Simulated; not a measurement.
# Sn2Er2Pd4, PBEsol with spin-orbit coupling: a self-consistent calculation at fixed positions

Program: an electronic-structure code (development build), plane waves with its own PAW datasets. The cell is a known structure type with other elements put in, at an estimated volume. It was generated, and needn't be a real material.

## Input

Lengths are in Å, energies in eV and positions fractional. Keys for the starting density, mixing and convergence are left out.

```yaml
crystal:
  lattice:
    - [0.0, 3.42198, 3.42198]
    - [6.84396, 0.0, 6.84396]
    - [3.42198, 3.42198, 0.0]
  atoms:
    - { symbol: Sn, position: [0.0, 0.0, 0.0] }
    - { symbol: Sn, position: [0.0, 0.5, 0.0] }
    - { symbol: Er, position: [0.5, 0.25, 0.5], spin: 3, spin_axis: [0.70711, 0.70711, 0.0] }
    - { symbol: Er, position: [0.5, 0.75, 0.5], spin: 3, spin_axis: [0.70711, 0.70711, 0.0] }
    - { symbol: Pd, position: [0.25, 0.125, 0.25], spin: 1, spin_axis: [0.70711, 0.70711, 0.0] }
    - { symbol: Pd, position: [0.25, 0.625, 0.25], spin: 1, spin_axis: [0.70711, 0.70711, 0.0] }
    - { symbol: Pd, position: [0.75, 0.375, 0.75], spin: 1, spin_axis: [0.70711, 0.70711, 0.0] }
    - { symbol: Pd, position: [0.75, 0.875, 0.75], spin: 1, spin_axis: [0.70711, 0.70711, 0.0] }
kpoints:
  mp_grid: { grid: [5, 3, 5], shift: [0.5, 0.5, 0.5] }
magnetization:
  noncollinear: true
  spin_orbit: true
scf:
  occupations: { method: fermi_dirac }
hamiltonian:
  pseudopotentials: { kind: paw_fr }
  xc: pbesol
basis:
  ecutwfc: 420
```

## Result

- Free energy: -63519.7062 eV per cell, -7939.9633 eV per atom (its zero depends on the PAW datasets)
- Energy extrapolated to zero smearing: -63519.5235 eV per cell
- Valence electrons: 144
- k-points at the start of the run: 38
- Spin: spinor wavefunctions
- Total spin moment of the cell: about (2.7, 2.7, 2.6) μB

Electrons near each atom are the smooth valence density's integral over a sphere (radii in Å: Sn 1.40, Er 1.40, Pd 1.40). The spheres may overlap, only waves up to 11 Å⁻¹ are summed, and the values aren't ionic charges. The spin moments are the program's own, under a smooth weight round each atom that overlaps its neighbours', so an atom can show some of a neighbour's spin and they needn't add up to the total.

| Atom | Electrons | Spin moment (x, y, z), μB |
|---|---|---|
| Sn 1 | 12.24 | 0.00, 0.00, 0.00 |
| Sn 2 | 12.24 | 0.00, 0.00, 0.00 |
| Er 3 | 19.97 | 1.29, 1.28, 1.27 |
| Er 4 | 19.97 | 1.29, 1.28, 1.27 |
| Pd 5 | 17.24 | 0.00, 0.00, 0.00 |
| Pd 6 | 17.24 | 0.00, 0.00, 0.00 |
| Pd 7 | 17.24 | 0.00, 0.00, 0.00 |
| Pd 8 | 17.24 | 0.00, 0.00, 0.00 |

Long-wave Fourier components of the smooth valence density, as its integral over the cell times exp(-iG·r), in electrons:

| h k l | d, Å | Re | Im |
|---|---|---|---|
| 0 0 1 | 3.951 | -13.7 | 0.00 |
| 0 2 0 | 3.951 | -13.7 | 0.00 |
| 1 0 0 | 3.951 | -13.7 | 0.00 |
| 1 2 1 | 3.951 | -13.7 | 0.00 |
| 0 2 1 | 3.422 | -1.90 | 0.00 |
| 1 0 1 | 3.422 | -1.89 | 0.00 |
| 1 2 0 | 3.422 | -1.90 | 0.00 |
| 1 4 1 | 2.420 | 75.6 | 0.00 |
| 2 2 1 | 2.420 | 75.6 | 0.00 |
| 0 2 -1 | 2.420 | 75.6 | 0.00 |
| 1 0 -1 | 2.420 | 75.6 | 0.00 |
| 1 2 2 | 2.420 | 75.6 | 0.00 |
| 1 -2 0 | 2.420 | 75.6 | 0.00 |
| 0 2 2 | 2.063 | -10.3 | 0.00 |

This state isn't known to be the ground state. An open f shell has many self-consistent states, and a run often ends in a higher one.
